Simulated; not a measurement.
# Pt2, r2SCAN: a self-consistent calculation at fixed positions

Program: an electronic-structure code (development build), plane waves with its own PAW datasets. The cell is a known structure type with other elements put in, then strained and with its atoms displaced. It was generated, and needn't be a real material.

## Input

Lengths are in Å, energies in eV and positions fractional. Keys for the starting density, mixing and convergence are left out.

```yaml
crystal:
  lattice:
    - [2.802601, 0.028386, 0.016007]
    - [-1.376717, 2.429809, -0.020133]
    - [0.025997, -0.022747, 4.606214]
  atoms:
    - { symbol: Pt, position: [0.315024, 0.672399, 0.263334] }
    - { symbol: Pt, position: [0.655361, 0.313117, 0.737884] }
kpoints:
  mp_grid: { grid: [7, 7, 4], shift: [0.5, 0.5, 0.0] }
magnetization:
  spin_polarized: false
scf:
  occupations: { method: fermi_dirac }
  lower_state_search: "off"
hamiltonian:
  pseudopotentials: { kind: paw }
  xc: r2scan
basis:
  ecutwfc: 500
```

## Result

- Free energy: -25073.3707 eV per cell, -12536.6854 eV per atom (its zero depends on the PAW datasets)
- Energy extrapolated to zero smearing: -25073.3072 eV per cell
- Valence electrons: 36
- k-points at the start of the run: 99
- Spin: not polarised

Electrons near each atom are the smooth valence density's integral over a sphere (radii in Å: Pt 1.40). The spheres may overlap, only waves up to 11 Å⁻¹ are summed, and the values aren't ionic charges.

| Atom | Electrons |
|---|---|
| Pt 1 | 17.02 |
| Pt 2 | 17.02 |

Long-wave Fourier components of the smooth valence density, as its integral over the cell times exp(-iG·r), in electrons:

| h k l | d, Å | Re | Im |
|---|---|---|---|
| 0 0 1 | 4.606 | -2.29 | 0.01 |
| 1 0 0 | 2.452 | -8.31 | -0.78 |
| 0 1 0 | 2.443 | -7.38 | -0.34 |
| 1 -1 0 | 2.410 | -9.94 | -0.47 |
| 0 0 2 | 2.303 | -15.7 | 0.12 |
| 1 0 1 | 2.169 | -12.1 | -1.09 |
| 0 1 -1 | 2.168 | -12.6 | -0.62 |
| 1 0 -1 | 2.160 | 13.2 | 1.28 |
| 0 1 1 | 2.150 | 13.5 | 0.56 |
| 1 -1 1 | 2.148 | 12.3 | 0.54 |
| 1 -1 -1 | 2.122 | -10.7 | -0.55 |
| 0 1 -2 | 1.684 | 5.12 | 0.27 |
| 1 0 2 | 1.683 | 5.54 | 0.47 |
| 1 -1 2 | 1.677 | 3.99 | 0.16 |

This state isn't known to be the ground state.
